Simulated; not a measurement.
# ReO12Sr4Zn2, r2SCAN: a self-consistent calculation at fixed positions

Program: an electronic-structure code (development build), plane waves with its own PAW datasets. The cell is a crystal's, with a point defect. It was generated, and needn't be a real material.

## Input

Lengths are in Å, energies in eV and positions fractional. Keys for the starting density, mixing and convergence are left out.

```yaml
crystal:
  lattice:
    - [-2.773826, 2.739309, 4.018851]
    - [5.57541, -0.02921, 0.039699]
    - [2.715405, 8.180558, -4.033521]
  atoms:
    - { symbol: Re, position: [0.757997, 0.503003, 0.753637] }
    - { symbol: O, position: [0.388255, 0.266607, 0.870587] }
    - { symbol: O, position: [0.884779, 0.250368, 0.378451] }
    - { symbol: O, position: [0.123657, 0.746707, 0.628438] }
    - { symbol: O, position: [0.615225, 0.733416, 0.128585] }
    - { symbol: O, position: [0.124449, 0.308383, 0.107991] }
    - { symbol: O, position: [0.629087, 0.292946, 0.616099] }
    - { symbol: O, position: [0.141079, 0.781729, 0.151383] }
    - { symbol: O, position: [0.643417, 0.773918, 0.647321] }
    - { symbol: O, position: [0.391092, 0.698462, 0.387359] }
    - { symbol: O, position: [0.905881, 0.727585, 0.877069] }
    - { symbol: O, position: [0.379233, 0.218493, 0.352946] }
    - { symbol: O, position: [0.844853, 0.224372, 0.853062] }
    - { symbol: Sr, position: [0.132773, 0.250823, 0.629181] }
    - { symbol: Sr, position: [0.606864, 0.233814, 0.124081] }
    - { symbol: Sr, position: [0.368775, 0.761905, 0.86949] }
    - { symbol: Sr, position: [0.886679, 0.743885, 0.37565] }
    - { symbol: Zn, position: [0.008119, 0.999946, 0.995967] }
    - { symbol: Zn, position: [0.502569, 0.001348, 0.505205] }
kpoints:
  mp_grid: { grid: [4, 4, 2], shift: [0.0, 0.5, 0.0] }
magnetization:
  spin_polarized: false
scf:
  occupations: { method: fermi_dirac }
  lower_state_search: "off"
hamiltonian:
  pseudopotentials: { kind: paw }
  xc: r2scan
total_charge: 2
basis:
  ecutwfc: 500
```

## Result

- Free energy: -38592.6216 eV per cell, -2031.1906 eV per atom (its zero depends on the PAW datasets)
- Energy extrapolated to zero smearing: -38592.3774 eV per cell
- Valence electrons: 149
- k-points at the start of the run: 16
- Spin: not polarised

Electrons near each atom are the smooth valence density's integral over a sphere (radii in Å: Re 1.40, O 0.95, Sr 1.40, Zn 1.40). The spheres may overlap, only waves up to 11 Å⁻¹ are summed, and the values aren't ionic charges.

| Atom | Electrons |
|---|---|
| Re 1 | 14.60 |
| O 2 | 5.71 |
| O 3 | 5.34 |
| O 4 | 5.70 |
| O 5 | 5.33 |
| O 6 | 5.32 |
| O 7 | 5.74 |
| O 8 | 5.37 |
| O 9 | 5.71 |
| O 10 | 5.31 |
| O 11 | 5.78 |
| O 12 | 5.37 |
| O 13 | 5.75 |
| Sr 14 | 7.98 |
| Sr 15 | 7.98 |
| Sr 16 | 8.00 |
| Sr 17 | 7.97 |
| Zn 18 | 11.63 |
| Zn 19 | 11.80 |

Long-wave Fourier components of the smooth valence density, as its integral over the cell times exp(-iG·r), in electrons:

| h k l | d, Å | Re | Im |
|---|---|---|---|
| 0 0 1 | 9.060 | -0.14 | 15.3 |
| 1 0 0 | 4.828 | -0.37 | 9.86 |
| 1 -1 0 | 4.747 | -1.72 | -13.4 |
| 0 1 1 | 4.743 | 0.39 | -10.5 |
| 0 1 0 | 4.620 | 6.49 | 0.37 |
| 1 -1 -1 | 4.559 | 7.70 | -0.26 |
| 0 0 2 | 4.530 | 4.16 | 0.47 |
| 1 0 1 | 4.519 | 5.40 | -0.15 |
| 1 0 -1 | 4.042 | 24.6 | -2.90 |
| 1 -1 1 | 3.921 | 23.1 | -1.57 |
| 0 1 2 | 3.880 | 22.8 | -1.71 |
| 0 1 -1 | 3.686 | 0.46 | 8.15 |
| 1 -1 -2 | 3.623 | -1.17 | 10.2 |
| 1 0 2 | 3.549 | -1.01 | -7.56 |

This state isn't known to be the ground state.
